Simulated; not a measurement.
# KCu2Se2, a composed functional: a self-consistent calculation at fixed positions

Program: an electronic-structure code (development build), plane waves with its own PAW datasets. The cell matches entry 1533603 of the Crystallography Open Database, at 1.044 times its volume per atom.

## Input

Lengths are in Å, energies in eV and positions fractional. Keys for the starting density, mixing and convergence are left out.

```yaml
crystal:
  lattice:
    - [0.0, 2.88257314, 6.9213209]
    - [2.86836827, 0.0, 6.9213209]
    - [2.86836827, 2.88257314, 0.0]
  atoms:
    - { symbol: K, position: [0.5, 0.5, 0.5] }
    - { symbol: Cu, position: [0.25, 0.25, 0.25] }
    - { symbol: Cu, position: [0.75, 0.75, 0.75] }
    - { symbol: Se, position: [0.1428, 0.1428, 0.8572] }
    - { symbol: Se, position: [0.8572, 0.8572, 0.1428] }
kpoints:
  mp_grid: { grid: [5, 5, 5], shift: [0.5, 0.5, 0.0] }
magnetization:
  spin_polarized: false
scf:
  occupations: { method: fermi_dirac }
  lower_state_search: "off"
hamiltonian:
  pseudopotentials: { kind: paw }
  xc: { exchange: { pbe: 0.69, rpw86: 0.31 }, correlation: pbe }
basis:
  ecutwfc: 420
```

## Result

- Free energy: -25772.8718 eV per cell, -5154.5744 eV per atom (its zero depends on the PAW datasets)
- Energy extrapolated to zero smearing: -25772.8260 eV per cell
- Valence electrons: 79
- k-points at the start of the run: 27
- Spin: not polarised

Electrons near each atom are the smooth valence density's integral over a sphere (radii in Å: K 1.40, Cu 1.40, Se 1.40). The spheres may overlap, only waves up to 11 Å⁻¹ are summed, and the values aren't ionic charges.

| Atom | Electrons |
|---|---|
| K 1 | 7.78 |
| Cu 2 | 18.41 |
| Cu 3 | 18.41 |
| Se 4 | 15.01 |
| Se 5 | 15.01 |

Long-wave Fourier components of the smooth valence density, as its integral over the cell times exp(-iG·r), in electrons:

| h k l | d, Å | Re | Im |
|---|---|---|---|
| 1 1 0 | 6.921 | -34.6 | 0.00 |
| 0 0 1 | 3.902 | 9.59 | 0.00 |
| 0 1 0 | 3.902 | 9.59 | 0.00 |
| 1 0 0 | 3.902 | 9.59 | 0.00 |
| 1 1 1 | 3.902 | 9.59 | 0.00 |
| 2 2 0 | 3.461 | 15.1 | 0.00 |
| 1 1 -1 | 3.051 | -24.9 | 0.00 |
| 1 2 0 | 3.051 | -24.9 | 0.00 |
| 2 1 0 | 3.051 | -24.9 | 0.00 |
| 2 2 1 | 3.051 | -24.9 | 0.00 |
| 1 0 1 | 2.883 | -2.49 | 0.00 |
| 0 1 1 | 2.868 | -2.52 | 0.00 |
| 0 1 -1 | 2.661 | 27.5 | 0.00 |
| 2 1 1 | 2.661 | 27.5 | 0.00 |

This state isn't known to be the ground state.
